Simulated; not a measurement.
# HgSe3Cd, PBE: a self-consistent calculation at fixed positions

Program: an electronic-structure code (development build), plane waves with its own PAW datasets. The cell is a crystal's, with a point defect. It was generated, and needn't be a real material.

## Input

Lengths are in Å, energies in eV and positions fractional. Keys for the starting density, mixing and convergence are left out.

```yaml
crystal:
  lattice:
    - [-0.000216, 0.003352, 4.460714]
    - [5.874476, -5.925872, 2.225627]
    - [5.874122, 5.925302, -2.226199]
  atoms:
    - { symbol: Hg, position: [0.914053, 0.006492, 0.99831] }
    - { symbol: Se, position: [0.510332, 0.301859, 0.97817] }
    - { symbol: Se, position: [0.192565, 0.970291, 0.754638] }
    - { symbol: Se, position: [0.835609, 0.730935, 0.047482] }
    - { symbol: Cd, position: [0.785831, 0.455078, 0.523695] }
kpoints:
  mp_grid: { grid: [4, 2, 2], shift: [0.0, 0.5, 0.5] }
magnetization:
  spin_polarized: false
scf:
  occupations: { method: fermi_dirac }
  lower_state_search: "off"
hamiltonian:
  pseudopotentials: { kind: paw }
  xc: pbe
basis:
  ecutwfc: 420
```

## Result

- Free energy: -38470.4763 eV per cell, -7694.0953 eV per atom (its zero depends on the PAW datasets)
- Energy extrapolated to zero smearing: -38470.2821 eV per cell
- Valence electrons: 88
- k-points at the start of the run: 8
- Spin: not polarised

Electrons near each atom are the smooth valence density's integral over a sphere (radii in Å: Hg 1.40, Se 1.40, Cd 1.40). The spheres may overlap, only waves up to 11 Å⁻¹ are summed, and the values aren't ionic charges.

| Atom | Electrons |
|---|---|
| Hg 1 | 18.51 |
| Se 2 | 14.59 |
| Se 3 | 14.59 |
| Se 4 | 14.63 |
| Cd 5 | 18.51 |

Long-wave Fourier components of the smooth valence density, as its integral over the cell times exp(-iG·r), in electrons:

| h k l | d, Å | Re | Im |
|---|---|---|---|
| 0 1 0 | 8.345 | 8.77 | -2.50 |
| 0 0 1 | 8.344 | 29.9 | 15.7 |
| 0 1 -1 | 5.927 | 24.3 | -7.13 |
| 0 1 1 | 5.874 | 32.5 | 15.9 |
| 1 0 0 | 4.177 | 15.0 | 23.4 |
| 1 1 -1 | 4.173 | -6.72 | 28.5 |
| 0 2 0 | 4.173 | 18.0 | 16.7 |
| 0 0 2 | 4.172 | 40.7 | -7.26 |
| 1 0 -1 | 4.170 | -9.34 | 1.98 |
| 1 1 0 | 4.170 | 14.2 | -2.40 |
| 0 2 -1 | 3.745 | -11.5 | -20.2 |
| 0 1 -2 | 3.745 | -25.0 | -13.0 |
| 0 2 1 | 3.719 | -26.4 | 11.0 |
| 0 1 2 | 3.718 | -7.83 | -2.95 |

This state isn't known to be the ground state.
